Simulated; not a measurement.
# YH2NbRu, r2SCAN: a self-consistent calculation at fixed positions

Program: an electronic-structure code (development build), plane waves with its own PAW datasets. The cell is a stack of two films. It was generated, and needn't be a real material.

## Input

Lengths are in Å, energies in eV and positions fractional. Keys for the starting density, mixing and convergence are left out.

```yaml
crystal:
  lattice:
    - [3.320624, -0.027937, 0.036382]
    - [-0.940119, 3.086629, -0.003217]
    - [0.077191, 0.015576, 7.101515]
  atoms:
    - { symbol: "Y", position: [0.835517, 0.603272, 0.228906] }
    - { symbol: H, position: [0.209485, 0.277608, 0.355144] }
    - { symbol: H, position: [0.551459, 0.01432, 0.112762] }
    - { symbol: Nb, position: [0.910102, 0.644619, 0.821497] }
    - { symbol: Ru, position: [0.412282, 0.175255, 0.622016] }
kpoints:
  mp_grid: { grid: [6, 6, 3], shift: [0.0, 0.0, 0.0] }
magnetization:
  spin_polarized: false
scf:
  occupations: { method: gaussian, width: 0.0135 }
  lower_state_search: "off"
hamiltonian:
  pseudopotentials: { kind: paw }
  xc: r2scan
basis:
  ecutwfc: 500
```

## Result

- Free energy: -14345.1197 eV per cell, -2869.0239 eV per atom (its zero depends on the PAW datasets)
- Energy extrapolated to zero smearing: -14345.1196 eV per cell
- Valence electrons: 42
- k-points at the start of the run: 56
- Spin: not polarised

Electrons near each atom are the smooth valence density's integral over a sphere (radii in Å: Y 1.40, H 0.66, Nb 1.40, Ru 1.40). The spheres may overlap, only waves up to 11 Å⁻¹ are summed, and the values aren't ionic charges.

| Atom | Electrons |
|---|---|
| Y 1 | 9.09 |
| H 2 | 0.70 |
| H 3 | 0.70 |
| Nb 4 | 11.45 |
| Ru 5 | 15.24 |

Long-wave Fourier components of the smooth valence density, as its integral over the cell times exp(-iG·r), in electrons:

| h k l | d, Å | Re | Im |
|---|---|---|---|
| 0 0 1 | 7.100 | -4.14 | 9.71 |
| 0 0 2 | 3.550 | -10.9 | -6.60 |
| 1 0 0 | 3.168 | -0.31 | 2.82 |
| 0 1 0 | 3.079 | -3.47 | -0.96 |
| 1 0 1 | 2.917 | 12.1 | 3.30 |
| 1 0 -1 | 2.869 | 3.53 | 8.92 |
| 0 1 1 | 2.829 | -0.98 | 11.5 |
| 0 1 -1 | 2.820 | -8.04 | 5.79 |
| 1 -1 0 | 2.638 | 0.57 | -18.2 |
| 1 -1 1 | 2.484 | 5.20 | 2.27 |
| 1 -1 -1 | 2.461 | -7.96 | 3.23 |
| 1 0 2 | 2.390 | -9.18 | 4.97 |
| 0 0 3 | 2.367 | -1.01 | 7.07 |
| 1 0 -2 | 2.338 | -0.50 | -14.3 |

This state isn't known to be the ground state.
